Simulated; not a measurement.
# Sc2Au2Si2, r2SCAN: a self-consistent calculation at fixed positions

Program: an electronic-structure code (development build), plane waves with its own PAW datasets. The cell is a slab in vacuum. It was generated, and needn't be a real material.

## Input

Lengths are in Å, energies in eV and positions fractional. Keys for the starting density, mixing and convergence are left out.

```yaml
crystal:
  lattice:
    - [6.90489, 0.0, 0.0]
    - [-0.148238, -6.712336, 0.0]
    - [0.0, 0.0, 17.20954893]
  atoms:
    - { symbol: Sc, position: [0.288549, 0.477296, 0.49391184] }
    - { symbol: Au, position: [0.919538, 0.21962, 0.50608816] }
    - { symbol: Au, position: [0.924579, 0.778312, 0.50540893] }
    - { symbol: Sc, position: [0.253092, 0.992918, 0.49892649] }
    - { symbol: Si, position: [0.596641, 0.303614, 0.50313503] }
    - { symbol: Si, position: [0.576866, 0.713094, 0.50464068] }
kpoints:
  mp_grid: { grid: [3, 3, 1], shift: [0.5, 0.5, 0.0] }
magnetization:
  spin_polarized: false
scf:
  occupations: { method: fermi_dirac, width: 0.0266 }
  lower_state_search: "off"
hamiltonian:
  pseudopotentials: { kind: paw }
  xc: r2scan
efield:
  axis: 3
  dipole_correction: true
  amplitude: 0.181
basis:
  ecutwfc: 500
```

## Result

- Free energy: -31882.0435 eV per cell, -5313.6739 eV per atom (its zero depends on the PAW datasets)
- Energy extrapolated to zero smearing: -31882.0282 eV per cell
- Valence electrons: 68
- k-points at the start of the run: 5
- Spin: not polarised

Electrons near each atom are the smooth valence density's integral over a sphere (radii in Å: Sc 1.40, Au 1.40, Si 1.40). The spheres may overlap, only waves up to 11 Å⁻¹ are summed, and the values aren't ionic charges.

| Atom | Electrons |
|---|---|
| Sc 1 | 9.49 |
| Au 2 | 17.90 |
| Au 3 | 17.85 |
| Sc 4 | 9.32 |
| Si 5 | 3.27 |
| Si 6 | 3.15 |

Long-wave Fourier components of the smooth valence density, as its integral over the cell times exp(-iG·r), in electrons:

| h k l | d, Å | Re | Im |
|---|---|---|---|
| 0 0 1 | 17.209 | -66.6 | 1.04 |
| 0 0 2 | 8.605 | 62.5 | -1.97 |
| 1 0 0 | 6.903 | 22.5 | 1.01 |
| 0 1 0 | 6.712 | 4.50 | -0.79 |
| 1 0 1 | 6.407 | -23.3 | 0.16 |
| 1 0 -1 | 6.407 | -21.3 | -1.95 |
| 0 1 1 | 6.253 | -4.49 | 1.24 |
| 0 1 -1 | 6.253 | -4.47 | 0.33 |
| 0 0 3 | 5.737 | -56.6 | 2.70 |
| 1 0 2 | 5.385 | 23.6 | -1.44 |
| 1 0 -2 | 5.385 | 19.7 | 2.60 |
| 0 1 2 | 5.293 | 4.42 | -1.62 |
| 0 1 -2 | 5.293 | 4.41 | 0.13 |
| 1 -1 0 | 4.866 | 8.37 | 1.41 |

This state isn't known to be the ground state.
